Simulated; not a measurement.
# Ru10B6, r2SCAN: a self-consistent calculation at fixed positions

Program: an electronic-structure code (development build), plane waves with its own PAW datasets. The cell is a known structure type with other elements put in, at an estimated volume. It was generated, and needn't be a real material.

## Input

Lengths are in Å, energies in eV and positions fractional. Keys for the starting density, mixing and convergence are left out.

```yaml
crystal:
  lattice:
    - [9.337472, 0.0, 0.0]
    - [0.0, 4.744995, 0.0]
    - [0.0, 0.0, 3.591792]
  atoms:
    - { symbol: Ru, position: [0.23, 0.09, 0.0] }
    - { symbol: Ru, position: [0.77, 0.91, 0.0] }
    - { symbol: Ru, position: [0.73, 0.41, 0.0] }
    - { symbol: Ru, position: [0.27, 0.59, 0.0] }
    - { symbol: B, position: [0.15, 0.34, 0.5] }
    - { symbol: B, position: [0.85, 0.66, 0.5] }
    - { symbol: B, position: [0.65, 0.16, 0.5] }
    - { symbol: B, position: [0.35, 0.84, 0.5] }
    - { symbol: Ru, position: [0.0, 0.5, 0.0] }
    - { symbol: Ru, position: [0.5, 0.0, 0.0] }
    - { symbol: Ru, position: [0.39, 0.32, 0.5] }
    - { symbol: Ru, position: [0.61, 0.68, 0.5] }
    - { symbol: Ru, position: [0.89, 0.18, 0.5] }
    - { symbol: Ru, position: [0.11, 0.82, 0.5] }
    - { symbol: B, position: [0.0, 0.0, 0.0] }
    - { symbol: B, position: [0.5, 0.5, 0.0] }
kpoints:
  mp_grid: { grid: [2, 4, 5], shift: [0.0, 0.5, 0.5] }
magnetization:
  spin_polarized: false
scf:
  occupations: { method: fermi_dirac, width: 0.0183 }
  lower_state_search: "off"
hamiltonian:
  pseudopotentials: { kind: paw }
  xc: r2scan
basis:
  ecutwfc: 500
```

## Result

- Free energy: -59840.0106 eV per cell, -3740.0007 eV per atom (its zero depends on the PAW datasets)
- Energy extrapolated to zero smearing: -59840.0019 eV per cell
- Valence electrons: 178
- k-points at the start of the run: 12
- Spin: not polarised

Electrons near each atom are the smooth valence density's integral over a sphere (radii in Å: Ru 1.40, B 1.15). The spheres may overlap, only waves up to 11 Å⁻¹ are summed, and the values aren't ionic charges.

| Atom | Electrons |
|---|---|
| Ru 1 | 16.12 |
| Ru 2 | 16.12 |
| Ru 3 | 16.12 |
| Ru 4 | 16.12 |
| B 5 | 2.98 |
| B 6 | 2.98 |
| B 7 | 2.98 |
| B 8 | 2.98 |
| Ru 9 | 15.73 |
| Ru 10 | 15.73 |
| Ru 11 | 15.95 |
| Ru 12 | 15.95 |
| Ru 13 | 15.95 |
| Ru 14 | 15.95 |
| B 15 | 3.20 |
| B 16 | 3.20 |

Long-wave Fourier components of the smooth valence density, as its integral over the cell times exp(-iG·r), in electrons:

| h k l | d, Å | Re | Im |
|---|---|---|---|
| 2 0 0 | 4.669 | -12.8 | 0.00 |
| 1 1 0 | 4.230 | -1.72 | 0.00 |
| 1 -1 0 | 4.230 | -1.72 | 0.00 |
| 0 0 1 | 3.592 | 18.9 | 0.00 |
| 2 1 0 | 3.328 | 26.9 | 0.00 |
| 2 -1 0 | 3.328 | -26.9 | 0.00 |
| 2 0 1 | 2.847 | -20.0 | 0.00 |
| 2 0 -1 | 2.847 | -20.0 | 0.00 |
| 1 1 1 | 2.738 | -21.7 | 0.00 |
| 1 1 -1 | 2.738 | -21.7 | 0.00 |
| 1 -1 1 | 2.738 | -21.7 | 0.00 |
| 1 -1 -1 | 2.738 | -21.7 | 0.00 |
| 3 1 0 | 2.603 | -29.9 | 0.00 |
| 3 -1 0 | 2.603 | -29.9 | 0.00 |

This state isn't known to be the ground state.
